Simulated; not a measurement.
# Fe2C2O6, a composed functional: a self-consistent calculation at fixed positions

Program: an electronic-structure code (development build), plane waves with its own PAW datasets. The cell is strained, with displaced atoms. It was generated, and needn't be a real material.

## Input

Lengths are in Å, energies in eV and positions fractional. Keys for the starting density, mixing and convergence are left out.

```yaml
crystal:
  lattice:
    - [4.400955, 0.021864, -0.031042]
    - [-2.181543, 3.779636, 0.090429]
    - [-0.042398, -2.444078, 3.980878]
  atoms:
    - { symbol: Fe, position: [0.000324, 0.002166, 0.991799] }
    - { symbol: Fe, position: [0.500814, 0.994494, 0.493118] }
    - { symbol: C, position: [0.252591, 0.506278, 0.758957] }
    - { symbol: C, position: [0.758017, 0.504378, 0.250617] }
    - { symbol: O, position: [0.536574, 0.502024, 0.75161] }
    - { symbol: O, position: [0.249476, 0.790895, 0.749235] }
    - { symbol: O, position: [0.967789, 0.218646, 0.747735] }
    - { symbol: O, position: [0.471673, 0.50482, 0.254216] }
    - { symbol: O, position: [0.732629, 0.193064, 0.249122] }
    - { symbol: O, position: [0.038836, 0.792136, 0.252229] }
kpoints:
  mp_grid: { grid: [5, 6, 5], shift: [0.5, 0.5, 0.0] }
magnetization:
  spin_polarized: false
scf:
  occupations: { method: fermi_dirac }
  lower_state_search: "off"
hamiltonian:
  pseudopotentials: { kind: paw }
  xc:
    exchange: { pbe: { weight: 1.0, kappa: 1.014, mu: 0.1498 } }
    correlation: pbesol
basis:
  ecutwfc: 420
```

## Result

- Free energy: -12791.3224 eV per cell, -1279.1322 eV per atom (its zero depends on the PAW datasets)
- Energy extrapolated to zero smearing: -12791.3178 eV per cell
- Valence electrons: 76
- k-points at the start of the run: 75
- Spin: not polarised

Electrons near each atom are the smooth valence density's integral over a sphere (radii in Å: Fe 1.40, C 1.06, O 0.95). The spheres may overlap, only waves up to 11 Å⁻¹ are summed, and the values aren't ionic charges.

| Atom | Electrons |
|---|---|
| Fe 1 | 17.56 |
| Fe 2 | 17.80 |
| C 3 | 6.41 |
| C 4 | 6.22 |
| O 5 | 6.11 |
| O 6 | 6.13 |
| O 7 | 6.20 |
| O 8 | 6.12 |
| O 9 | 6.10 |
| O 10 | 6.15 |

Long-wave Fourier components of the smooth valence density, as its integral over the cell times exp(-iG·r), in electrons:

| h k l | d, Å | Re | Im |
|---|---|---|---|
| 0 0 1 | 4.028 | -0.08 | 0.11 |
| 1 0 0 | 3.652 | -0.48 | 0.06 |
| 1 -1 0 | 3.649 | 0.07 | 0.55 |
| 0 1 -1 | 3.574 | -0.33 | 0.03 |
| 0 1 0 | 3.269 | 15.1 | 0.67 |
| 1 0 -1 | 3.219 | 14.0 | -1.73 |
| 1 -1 1 | 3.163 | 14.2 | 0.77 |
| 1 -1 -1 | 2.401 | 26.7 | -1.05 |
| 1 0 1 | 2.379 | 26.8 | 1.23 |
| 0 1 -2 | 2.317 | 25.6 | -1.48 |
| 1 1 -1 | 2.200 | 11.2 | -0.71 |
| 2 -1 0 | 2.200 | 12.1 | -0.27 |
| 1 -2 1 | 2.180 | 12.3 | 0.58 |
| 0 1 1 | 2.076 | 0.18 | -0.90 |

This state isn't known to be the ground state.
